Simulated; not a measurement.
# Tl2Ca2N2, PBE: a self-consistent calculation at fixed positions

Program: an electronic-structure code (development build), plane waves with its own PAW datasets. The cell is a known structure type with other elements put in, then strained and with its atoms displaced. It was generated, and needn't be a real material.

## Input

Lengths are in Å, energies in eV and positions fractional. Keys for the starting density, mixing and convergence are left out.

```yaml
crystal:
  lattice:
    - [3.854359, 0.003704, 0.011627]
    - [0.003704, 3.82016, -0.009409]
    - [0.024616, -0.01992, 8.106543]
  atoms:
    - { symbol: Tl, position: [0.035791, 0.490126, 0.093214] }
    - { symbol: Tl, position: [0.504777, 0.957046, 0.911996] }
    - { symbol: Ca, position: [0.019215, 0.517199, 0.653929] }
    - { symbol: Ca, position: [0.561921, 0.967098, 0.352658] }
    - { symbol: "N", position: [0.998749, 0.469126, 0.324652] }
    - { symbol: "N", position: [0.501866, 0.006099, 0.660142] }
kpoints:
  mp_grid: { grid: [5, 5, 3], shift: [0.5, 0.5, 0.0] }
magnetization:
  spin_polarized: false
scf:
  occupations: { method: fermi_dirac }
  lower_state_search: "off"
hamiltonian:
  pseudopotentials: { kind: paw }
  xc: pbe
basis:
  ecutwfc: 420
```

## Result

- Free energy: -27290.8385 eV per cell, -4548.4731 eV per atom (its zero depends on the PAW datasets)
- Energy extrapolated to zero smearing: -27290.8279 eV per cell
- Valence electrons: 56
- k-points at the start of the run: 38
- Spin: not polarised

Electrons near each atom are the smooth valence density's integral over a sphere (radii in Å: Tl 1.40, Ca 1.40, N 1.02). The spheres may overlap, only waves up to 11 Å⁻¹ are summed, and the values aren't ionic charges.

| Atom | Electrons |
|---|---|
| Tl 1 | 11.72 |
| Tl 2 | 11.52 |
| Ca 3 | 8.41 |
| Ca 4 | 8.45 |
| N 5 | 4.84 |
| N 6 | 4.71 |

Long-wave Fourier components of the smooth valence density, as its integral over the cell times exp(-iG·r), in electrons:

| h k l | d, Å | Re | Im |
|---|---|---|---|
| 0 0 1 | 8.106 | 4.50 | -0.32 |
| 0 0 2 | 4.053 | -0.98 | -0.46 |
| 1 0 0 | 3.854 | 0.22 | 0.16 |
| 0 1 0 | 3.820 | -0.31 | 2.90 |
| 1 0 1 | 3.489 | 1.42 | -7.72 |
| 1 0 -1 | 3.473 | -1.46 | 3.04 |
| 0 1 -1 | 3.462 | 0.84 | -4.28 |
| 0 1 1 | 3.449 | -2.04 | 5.61 |
| 1 0 2 | 2.802 | -5.49 | -16.2 |
| 0 1 -2 | 2.787 | 3.18 | -14.9 |
| 1 0 -2 | 2.785 | 2.48 | 14.4 |
| 0 1 2 | 2.773 | -0.75 | 16.0 |
| 1 1 0 | 2.716 | -28.3 | 1.15 |
| 1 -1 0 | 2.711 | -27.4 | 7.01 |

This state isn't known to be the ground state.
